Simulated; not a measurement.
# Cr2O6Sr2, r2SCAN: a self-consistent calculation at fixed positions

Program: an electronic-structure code (development build), plane waves with its own PAW datasets. The cell is a known structure type with other elements put in, at an estimated volume. It was generated, and needn't be a real material.

## Input

Lengths are in Å, energies in eV and positions fractional. Keys for the starting density, mixing and convergence are left out.

```yaml
crystal:
  lattice:
    - [0.0, 3.78392619, 3.78392619]
    - [3.78392619, 0.0, 3.78392619]
    - [3.78392619, 3.78392619, 0.0]
  symmetry: { detect: false, time_reversal: true }
  atoms:
    - { symbol: Cr, position: [0.0, 0.0, 0.0], spin: 2.0 }
    - { symbol: Cr, position: [0.5, 0.5, 0.5], spin: -2.0 }
    - { symbol: O, position: [0.75, 0.25, 0.25] }
    - { symbol: O, position: [0.25, 0.75, 0.75] }
    - { symbol: O, position: [0.25, 0.75, 0.25] }
    - { symbol: O, position: [0.75, 0.25, 0.75] }
    - { symbol: O, position: [0.25, 0.25, 0.75] }
    - { symbol: O, position: [0.75, 0.75, 0.25] }
    - { symbol: Sr, position: [0.25, 0.25, 0.25] }
    - { symbol: Sr, position: [0.75, 0.75, 0.75] }
kpoints:
  mp_grid: { grid: [4, 4, 4], shift: [0.0, 0.0, 0.0] }
magnetization:
  spin_polarized: true
scf:
  occupations: { method: fermi_dirac, width: 0.0311 }
hamiltonian:
  pseudopotentials: { kind: paw }
  xc: r2scan
basis:
  ecutwfc: 500
```

## Result

- Free energy: -17298.2211 eV per cell, -1729.8221 eV per atom (its zero depends on the PAW datasets)
- Energy extrapolated to zero smearing: -17298.2115 eV per cell
- Valence electrons: 84
- k-points at the start of the run: 36
- Spin: collinear
- Total spin moment of the cell: about 0.0 μB

Electrons near each atom are the smooth valence density's integral over a sphere (radii in Å: Cr 1.40, O 0.95, Sr 1.40). The spheres may overlap, only waves up to 11 Å⁻¹ are summed, and the values aren't ionic charges. The spin moments are the program's own, from other spheres that don't overlap.

| Atom | Electrons | Spin moment, μB |
|---|---|---|
| Cr 1 | 14.88 | 1.60 |
| Cr 2 | 14.88 | -1.60 |
| O 3 | 5.78 | 0.00 |
| O 4 | 5.78 | 0.00 |
| O 5 | 5.78 | 0.00 |
| O 6 | 5.78 | 0.00 |
| O 7 | 5.79 | 0.00 |
| O 8 | 5.79 | 0.00 |
| Sr 9 | 8.11 | 0.00 |
| Sr 10 | 8.11 | 0.00 |

Long-wave Fourier components of the smooth valence density, as its integral over the cell times exp(-iG·r), in electrons:

| h k l | d, Å | Re | Im |
|---|---|---|---|
| 0 1 1 | 3.784 | 19.2 | 0.00 |
| 1 0 1 | 3.784 | 19.2 | 0.00 |
| 1 1 0 | 3.784 | 19.2 | 0.00 |
| 0 1 -1 | 2.676 | 16.6 | 0.00 |
| 1 0 -1 | 2.676 | 16.6 | 0.00 |
| 1 1 2 | 2.676 | 16.6 | 0.00 |
| 1 2 1 | 2.676 | 16.6 | 0.00 |
| 1 -1 0 | 2.676 | 16.6 | 0.00 |
| 2 1 1 | 2.676 | 16.6 | 0.00 |
| 0 0 2 | 2.185 | -11.8 | 0.00 |
| 0 2 0 | 2.185 | -11.8 | 0.00 |
| 2 0 0 | 2.185 | -11.8 | 0.00 |
| 2 2 2 | 2.185 | -11.8 | 0.00 |
| 0 2 2 | 1.892 | 33.0 | 0.00 |

This state isn't known to be the ground state.
